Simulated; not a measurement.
# Sm3Sb, a composed functional: a self-consistent calculation at fixed positions

Program: an electronic-structure code (development build), plane waves with its own PAW datasets. The cell is a known structure type with other elements put in, at an estimated volume. It was generated, and needn't be a real material.

## Input

Lengths are in Å, energies in eV and positions fractional. Keys for the starting density, mixing and convergence are left out.

```yaml
crystal:
  lattice:
    - [5.018221, 0.0, 0.0]
    - [0.0, 5.018221, 0.0]
    - [0.0, 0.0, 5.018221]
  atoms:
    - { symbol: Sm, position: [0.0, 0.5, 0.5] }
    - { symbol: Sm, position: [0.5, 0.0, 0.5] }
    - { symbol: Sm, position: [0.5, 0.5, 0.0] }
    - { symbol: Sb, position: [0.0, 0.0, 0.0] }
kpoints:
  mp_grid: { grid: [4, 4, 4], shift: [0.0, 0.0, 0.0] }
magnetization:
  spin_polarized: false
scf:
  occupations: { method: fermi_dirac }
  lower_state_search: standard
hamiltonian:
  pseudopotentials: { kind: paw }
  xc: { exchange: r2scan, correlation: pbesol }
basis:
  ecutwfc: 500
```

## Result

- Free energy: -31303.6398 eV per cell, -7825.9100 eV per atom (its zero depends on the PAW datasets)
- Energy extrapolated to zero smearing: -31303.5059 eV per cell
- Valence electrons: 63
- k-points at the start of the run: 36 (the crystal's symmetry wasn't imposed)
- Spin: not polarised

Electrons near each atom are the smooth valence density's integral over a sphere (radii in Å: Sm 1.40, Sb 1.40). The spheres may overlap, only waves up to 11 Å⁻¹ are summed, and the values aren't ionic charges.

| Atom | Electrons |
|---|---|
| Sm 1 | 13.76 |
| Sm 2 | 13.76 |
| Sm 3 | 13.76 |
| Sb 4 | 13.14 |

Long-wave Fourier components of the smooth valence density, as its integral over the cell times exp(-iG·r), in electrons:

| h k l | d, Å | Re | Im |
|---|---|---|---|
| 0 0 1 | 5.018 | -0.29 | 0.00 |
| 0 1 0 | 5.018 | -0.29 | 0.00 |
| 1 0 0 | 5.018 | -0.29 | 0.00 |
| 0 1 1 | 3.548 | 0.29 | 0.00 |
| 0 1 -1 | 3.548 | 0.28 | 0.00 |
| 1 0 1 | 3.548 | 0.29 | 0.00 |
| 1 0 -1 | 3.548 | 0.28 | 0.00 |
| 1 1 0 | 3.548 | 0.29 | 0.00 |
| 1 -1 0 | 3.548 | 0.28 | 0.00 |
| 1 1 1 | 2.897 | 33.8 | 0.00 |
| 1 1 -1 | 2.897 | 33.7 | 0.00 |
| 1 -1 1 | 2.897 | 33.7 | 0.00 |
| 1 -1 -1 | 2.897 | 33.7 | 0.00 |
| 0 0 2 | 2.509 | 29.1 | 0.00 |

This state isn't known to be the ground state.
